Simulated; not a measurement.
# Ni4H2Co, a composed functional: a self-consistent calculation at fixed positions

Program: an electronic-structure code (development build), plane waves with its own PAW datasets. The cell is a crystal's, with a point defect. It was generated, and needn't be a real material.

## Input

Lengths are in Å, energies in eV and positions fractional. Keys for the starting density, mixing and convergence are left out.

```yaml
crystal:
  lattice:
    - [4.170984, 2.306151, 0.050263]
    - [-1.451335, 2.411817, -0.027995]
    - [0.063779, -0.015868, 4.486421]
  atoms:
    - { symbol: Ni, position: [0.162989, 0.513144, 0.257561] }
    - { symbol: Ni, position: [0.673082, 0.019422, 0.25043] }
    - { symbol: Ni, position: [0.308804, 0.03831, 0.803336] }
    - { symbol: Ni, position: [0.80789, 0.504131, 0.787108] }
    - { symbol: H, position: [0.991908, 0.047337, 0.988082] }
    - { symbol: H, position: [0.528, 0.506703, 0.047091] }
    - { symbol: Co, position: [0.48283, 0.33084, 0.543216] }
kpoints:
  mp_grid: { grid: [4, 6, 4], shift: [0.5, 0.5, 0.5] }
magnetization:
  spin_polarized: false
scf:
  occupations: { method: methfessel_paxton, width: 0.0173 }
  lower_state_search: "off"
hamiltonian:
  pseudopotentials: { kind: paw }
  xc: { exchange: r2scan, correlation: pbe }
basis:
  ecutwfc: 500
```

## Result

- Free energy: -28532.9998 eV per cell, -4076.1428 eV per atom (its zero depends on the PAW datasets)
- Energy extrapolated to zero smearing: -28532.9999 eV per cell
- Valence electrons: 91
- k-points at the start of the run: 48
- Spin: not polarised

Electrons near each atom are the smooth valence density's integral over a sphere (radii in Å: Ni 1.38, H 0.66, Co 1.39). The spheres may overlap, only waves up to 11 Å⁻¹ are summed, and the values aren't ionic charges.

| Atom | Electrons |
|---|---|
| Ni 1 | 17.82 |
| Ni 2 | 18.71 |
| Ni 3 | 19.99 |
| Ni 4 | 18.17 |
| H 5 | 0.69 |
| H 6 | 0.68 |
| Co 7 | 20.85 |

Long-wave Fourier components of the smooth valence density, as its integral over the cell times exp(-iG·r), in electrons:

| h k l | d, Å | Re | Im |
|---|---|---|---|
| 1 0 0 | 4.762 | -14.0 | -0.88 |
| 0 0 1 | 4.485 | -4.66 | 2.48 |
| 1 0 1 | 3.299 | 12.2 | -3.19 |
| 1 0 -1 | 3.232 | 11.3 | 4.73 |
| 0 1 0 | 2.812 | -6.38 | -14.2 |
| 1 -1 0 | 2.461 | -12.2 | -12.8 |
| 0 1 -1 | 2.404 | 2.22 | 10.1 |
| 1 1 0 | 2.384 | -15.7 | 10.9 |
| 2 0 0 | 2.381 | -18.3 | -2.27 |
| 0 1 1 | 2.362 | 11.1 | 6.26 |
| 0 0 2 | 2.243 | -32.2 | 7.78 |
| 1 -1 1 | 2.183 | 35.6 | 11.2 |
| 1 -1 -1 | 2.133 | -46.5 | -7.79 |
| 2 0 1 | 2.121 | -46.5 | 0.59 |

This state isn't known to be the ground state.
